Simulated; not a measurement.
# CeS2RbCd2O2, a composed functional: a self-consistent calculation at fixed positions

Program: an electronic-structure code (development build), plane waves with its own PAW datasets. The cell is a stack of two films. It was generated, and needn't be a real material.

## Input

Lengths are in Å, energies in eV and positions fractional. Keys for the starting density, mixing and convergence are left out.

```yaml
crystal:
  lattice:
    - [3.777436, 6.1e-05, 0.012839]
    - [1.888664, -3.266869, 0.00244]
    - [0.05021, 0.017971, 14.925346]
  atoms:
    - { symbol: Ce, position: [0.092838, 0.503386, 0.224797] }
    - { symbol: S, position: [0.823693, 0.210967, 0.336961] }
    - { symbol: S, position: [0.488557, 0.867517, 0.07876] }
    - { symbol: Rb, position: [0.388686, 0.877364, 0.532557] }
    - { symbol: Cd, position: [0.833347, 0.080193, 0.773127] }
    - { symbol: Cd, position: [0.149257, 0.389269, 0.909325] }
    - { symbol: O, position: [0.044038, 0.398759, 0.697109] }
    - { symbol: O, position: [0.480446, 0.700291, 0.840012] }
kpoints:
  mp_grid: { grid: [6, 6, 2], shift: [0.0, 0.0, 0.0] }
magnetization:
  spin_polarized: true
scf:
  occupations: { method: fermi_dirac }
hamiltonian:
  pseudopotentials: { kind: paw }
  xc: { exchange: { rpbe: 0.62, slater: 0.38 }, correlation: lyp }
basis:
  ecutwfc: 420
```

## Result

- Free energy: -28967.4445 eV per cell, -3620.9306 eV per atom (its zero depends on the PAW datasets)
- Energy extrapolated to zero smearing: -28967.3431 eV per cell
- Valence electrons: 85
- k-points at the start of the run: 40
- Spin: collinear
- Total spin moment of the cell: about 0.8 μB

Electrons near each atom are the smooth valence density's integral over a sphere (radii in Å: Ce 1.40, S 1.32, Rb 1.40, Cd 1.40, O 0.95). The spheres may overlap, only waves up to 11 Å⁻¹ are summed, and the values aren't ionic charges. The spin moments are the program's own, from other spheres that don't overlap.

| Atom | Electrons | Spin moment, μB |
|---|---|---|
| Ce 1 | 9.39 | 0.70 |
| S 2 | 5.44 | -0.01 |
| S 3 | 5.15 | -0.05 |
| Rb 4 | 7.44 | 0.00 |
| Cd 5 | 18.76 | 0.00 |
| Cd 6 | 18.54 | 0.00 |
| O 7 | 5.48 | 0.00 |
| O 8 | 5.51 | 0.00 |

Long-wave Fourier components of the smooth valence density, as its integral over the cell times exp(-iG·r), in electrons:

| h k l | d, Å | Re | Im |
|---|---|---|---|
| 0 0 1 | 14.925 | 16.1 | 23.4 |
| 0 0 2 | 7.463 | -19.2 | 17.8 |
| 0 0 3 | 4.975 | -14.0 | 4.94 |
| 0 0 4 | 3.731 | 5.67 | -2.14 |
| 1 0 0 | 3.270 | 14.5 | -4.36 |
| 1 1 0 | 3.270 | -7.81 | 0.01 |
| 0 1 0 | 3.267 | -2.90 | -11.7 |
| 1 0 1 | 3.199 | 0.61 | 0.32 |
| 1 1 1 | 3.197 | -12.2 | 9.77 |
| 0 1 -1 | 3.193 | -17.8 | -10.5 |
| 1 1 -1 | 3.191 | -8.68 | 0.91 |
| 1 0 -1 | 3.190 | 8.95 | -13.8 |
| 0 1 1 | 3.190 | -0.93 | 0.74 |
| 1 0 2 | 3.003 | -11.1 | -9.97 |

This state isn't known to be the ground state. An open f shell has many self-consistent states, and a run often ends in a higher one.
